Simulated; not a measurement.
# Ru4Sb8, a composed functional: a self-consistent calculation at fixed positions

Program: an electronic-structure code (development build), plane waves with its own PAW datasets. The cell is a known structure type with other elements put in, then strained and with its atoms displaced. It was generated, and needn't be a real material.

## Input

Lengths are in Å, energies in eV and positions fractional. Keys for the starting density, mixing and convergence are left out.

```yaml
crystal:
  lattice:
    - [6.377664, 0.014587, 0.015647]
    - [0.014587, 6.302679, -0.007277]
    - [0.015647, -0.007277, 6.379345]
  atoms:
    - { symbol: Ru, position: [0.991686, 0.990619, 0.012406] }
    - { symbol: Ru, position: [0.517892, 0.00467, 0.496002] }
    - { symbol: Ru, position: [0.461779, 0.477544, 0.026959] }
    - { symbol: Ru, position: [0.031393, 0.524879, 0.472851] }
    - { symbol: Sb, position: [0.400312, 0.36844, 0.38062] }
    - { symbol: Sb, position: [0.119066, 0.628794, 0.857361] }
    - { symbol: Sb, position: [0.878265, 0.137214, 0.626617] }
    - { symbol: Sb, position: [0.616211, 0.868, 0.117617] }
    - { symbol: Sb, position: [0.640656, 0.617953, 0.618539] }
    - { symbol: Sb, position: [0.854947, 0.388116, 0.117026] }
    - { symbol: Sb, position: [0.176975, 0.895647, 0.368939] }
    - { symbol: Sb, position: [0.402766, 0.113347, 0.88894] }
kpoints:
  mp_grid: { grid: [3, 3, 3], shift: [0.0, 0.5, 0.5] }
magnetization:
  spin_polarized: false
scf:
  occupations: { method: methfessel_paxton, width: 0.01 }
  lower_state_search: "off"
hamiltonian:
  pseudopotentials: { kind: paw }
  xc:
    exchange: { pbe: { weight: 1.0, kappa: 0.725, mu: 0.1779 } }
    correlation: pbesol
basis:
  ecutwfc: 420
```

## Result

- Free energy: -75072.8379 eV per cell, -6256.0698 eV per atom (its zero depends on the PAW datasets)
- Energy extrapolated to zero smearing: -75072.8379 eV per cell
- Valence electrons: 184
- k-points at the start of the run: 14
- Spin: not polarised

Electrons near each atom are the smooth valence density's integral over a sphere (radii in Å: Ru 1.40, Sb 1.40). The spheres may overlap, only waves up to 11 Å⁻¹ are summed, and the values aren't ionic charges.

| Atom | Electrons |
|---|---|
| Ru 1 | 15.27 |
| Ru 2 | 15.56 |
| Ru 3 | 15.49 |
| Ru 4 | 15.31 |
| Sb 5 | 13.47 |
| Sb 6 | 13.25 |
| Sb 7 | 13.14 |
| Sb 8 | 13.36 |
| Sb 9 | 13.18 |
| Sb 10 | 13.19 |
| Sb 11 | 13.32 |
| Sb 12 | 13.35 |

Long-wave Fourier components of the smooth valence density, as its integral over the cell times exp(-iG·r), in electrons:

| h k l | d, Å | Re | Im |
|---|---|---|---|
| 0 0 1 | 6.379 | 0.29 | -5.54 |
| 1 0 0 | 6.378 | -6.32 | -1.43 |
| 0 1 0 | 6.303 | 0.41 | -0.02 |
| 1 0 1 | 4.521 | -2.36 | 5.52 |
| 1 0 -1 | 4.499 | 3.75 | -3.44 |
| 1 1 0 | 4.493 | -0.17 | 6.15 |
| 0 1 -1 | 4.489 | 1.88 | -1.77 |
| 0 1 1 | 4.478 | 0.84 | 0.64 |
| 1 -1 0 | 4.473 | -5.87 | -3.72 |
| 1 1 1 | 3.677 | 11.0 | 1.31 |
| 1 -1 1 | 3.671 | 13.6 | -2.49 |
| 1 1 -1 | 3.670 | 17.8 | 4.00 |
| 1 -1 -1 | 3.653 | 18.4 | 2.15 |
| 0 0 2 | 3.190 | 41.7 | -1.37 |

This state isn't known to be the ground state.
